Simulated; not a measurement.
# Au8Pb4P8, a composed functional: a self-consistent calculation at fixed positions

Program: an electronic-structure code (development build), plane waves with its own PAW datasets. The cell is disordered. It was generated, and needn't be a real material.

## Input

Lengths are in Å, energies in eV and positions fractional. Keys for the starting density, mixing and convergence are left out.

```yaml
crystal:
  lattice:
    - [7.510466, -0.06534, 0.087508]
    - [0.114562, 7.487192, -2.132754]
    - [0.830567, 0.514669, 8.240713]
  atoms:
    - { symbol: Au, position: [0.256213, 0.27119, 0.308573] }
    - { symbol: Au, position: [0.254121, 0.27722, 0.941303] }
    - { symbol: Au, position: [0.499193, 0.109031, 0.505033] }
    - { symbol: Au, position: [0.532548, 0.599198, 0.084883] }
    - { symbol: Au, position: [0.972524, 0.535063, 0.300933] }
    - { symbol: Au, position: [0.651147, 0.31127, 0.24007] }
    - { symbol: Au, position: [0.902293, 0.461945, 0.942976] }
    - { symbol: Au, position: [0.10426, 0.078659, 0.638784] }
    - { symbol: Pb, position: [0.796154, 0.07511, 0.902974] }
    - { symbol: Pb, position: [0.400674, 0.512999, 0.602426] }
    - { symbol: Pb, position: [0.431357, 0.965312, 0.043063] }
    - { symbol: Pb, position: [0.28521, 0.774946, 0.38821] }
    - { symbol: P, position: [0.055403, 0.029187, 0.115527] }
    - { symbol: P, position: [0.791623, 0.509638, 0.608889] }
    - { symbol: P, position: [0.596883, 0.33679, 0.797191] }
    - { symbol: P, position: [0.181027, 0.695214, 0.968949] }
    - { symbol: P, position: [0.889659, 0.18824, 0.425249] }
    - { symbol: P, position: [0.651589, 0.719718, 0.442128] }
    - { symbol: P, position: [0.064243, 0.707632, 0.684782] }
    - { symbol: P, position: [0.822791, 0.806183, 0.181251] }
kpoints:
  mp_grid: { grid: [3, 3, 3], shift: [0.5, 0.5, 0.0] }
magnetization:
  spin_polarized: false
scf:
  occupations: { method: fermi_dirac }
  lower_state_search: "off"
hamiltonian:
  pseudopotentials: { kind: paw }
  xc: { exchange: b88, correlation: lyp }
basis:
  ecutwfc: 420
```

## Result

- Free energy: -159216.9897 eV per cell, -7960.8495 eV per atom (its zero depends on the PAW datasets)
- Energy extrapolated to zero smearing: -159216.8357 eV per cell
- Valence electrons: 248
- k-points at the start of the run: 14
- Spin: not polarised

Electrons near each atom are the smooth valence density's integral over a sphere (radii in Å: Au 1.40, Pb 1.40, P 1.39). The spheres may overlap, only waves up to 11 Å⁻¹ are summed, and the values aren't ionic charges.

| Atom | Electrons |
|---|---|
| Au 1 | 17.73 |
| Au 2 | 17.68 |
| Au 3 | 17.69 |
| Au 4 | 17.73 |
| Au 5 | 17.73 |
| Au 6 | 17.72 |
| Au 7 | 17.71 |
| Au 8 | 17.70 |
| Pb 9 | 11.99 |
| Pb 10 | 12.01 |
| Pb 11 | 12.00 |
| Pb 12 | 11.99 |
| P 13 | 4.26 |
| P 14 | 4.20 |
| P 15 | 4.25 |
| P 16 | 4.14 |
| P 17 | 4.05 |
| P 18 | 4.19 |
| P 19 | 4.15 |
| P 20 | 4.14 |

Long-wave Fourier components of the smooth valence density, as its integral over the cell times exp(-iG·r), in electrons:

| h k l | d, Å | Re | Im |
|---|---|---|---|
| 0 0 1 | 8.059 | 8.73 | -28.5 |
| 0 1 0 | 7.608 | -20.9 | -41.9 |
| 1 0 0 | 7.462 | -11.1 | -18.0 |
| 0 1 -1 | 6.233 | -18.2 | -22.0 |
| 1 0 1 | 5.817 | 8.29 | 32.2 |
| 1 1 0 | 5.402 | -12.7 | -14.5 |
| 1 -1 0 | 5.256 | -1.14 | -17.8 |
| 1 0 -1 | 5.188 | 0.08 | 2.95 |
| 0 1 1 | 5.024 | -12.0 | 19.4 |
| 1 -1 1 | 4.947 | -8.50 | 29.0 |
| 1 1 -1 | 4.635 | -7.12 | -25.7 |
| 1 1 1 | 4.352 | -7.58 | -1.92 |
| 0 0 2 | 4.029 | 20.7 | 9.17 |
| 1 -1 -1 | 4.005 | 15.2 | -4.25 |

This state isn't known to be the ground state.
